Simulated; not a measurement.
# HfV3, HSE06: a self-consistent calculation at fixed positions

Program: an electronic-structure code (development build), plane waves with its own PAW datasets. The cell is a known structure type with other elements put in, at an estimated volume. It was generated, and needn't be a real material.

## Input

Lengths are in Å, energies in eV and positions fractional. Keys for the starting density, mixing and convergence are left out.

```yaml
crystal:
  lattice:
    - [0.0, 3.604098, 0.0]
    - [3.604098, 0.0, 0.0]
    - [1.802049, 1.802049, -4.193792]
  atoms:
    - { symbol: Hf, position: [0.0, 0.0, 0.0], spin: 0.0 }
    - { symbol: V, position: [0.5, 0.5, 0.0], spin: 2.0 }
    - { symbol: V, position: [0.75, 0.25, 0.5], spin: 2.0 }
    - { symbol: V, position: [0.25, 0.75, 0.5], spin: 2.0 }
kpoints:
  mp_grid: { grid: [5, 5, 4], shift: [0, 0, 0] }
magnetization:
  spin_polarized: true
scf:
  occupations: { method: fermi_dirac }
hamiltonian:
  pseudopotentials: { kind: paw }
  xc: hse06
basis:
  ecutwfc: 420
```

## Result

- Free energy: -24452.8180 eV per cell, -6113.2045 eV per atom (its zero depends on the PAW datasets)
- Energy extrapolated to zero smearing: -24452.7763 eV per cell
- Valence electrons: 65
- k-points at the start of the run: 33
- Spin: collinear
- Total spin moment of the cell: about 1.5 μB

Electrons near each atom are the smooth valence density's integral over a sphere (radii in Å: Hf 1.40, V 1.40). The spheres may overlap, only waves up to 11 Å⁻¹ are summed, and the values aren't ionic charges. The spin moments are the program's own, from other spheres that don't overlap.

| Atom | Electrons | Spin moment, μB |
|---|---|---|
| Hf 1 | 24.65 | 0.09 |
| V 2 | 12.74 | 1.46 |
| V 3 | 12.65 | -1.50 |
| V 4 | 12.64 | 1.22 |

Long-wave Fourier components of the smooth valence density, as its integral over the cell times exp(-iG·r), in electrons:

| h k l | d, Å | Re | Im |
|---|---|---|---|
| 0 0 1 | 4.194 | 10.6 | 0.00 |
| 0 1 0 | 3.311 | 9.60 | -0.01 |
| 0 1 1 | 3.311 | 9.60 | 0.01 |
| 1 0 0 | 3.311 | 9.60 | 0.01 |
| 1 0 1 | 3.311 | 9.60 | -0.01 |
| 1 1 1 | 2.549 | 8.14 | 0.00 |
| 1 -1 0 | 2.549 | 8.14 | 0.00 |
| 0 1 2 | 2.209 | 7.18 | 0.02 |
| 0 1 -1 | 2.209 | 7.19 | -0.02 |
| 1 0 2 | 2.209 | 7.18 | -0.02 |
| 1 0 -1 | 2.209 | 7.19 | 0.02 |
| 1 1 0 | 2.178 | 31.9 | 0.00 |
| 1 1 2 | 2.178 | 31.9 | 0.00 |
| 1 -1 1 | 2.178 | 31.9 | 0.00 |

This state isn't known to be the ground state.
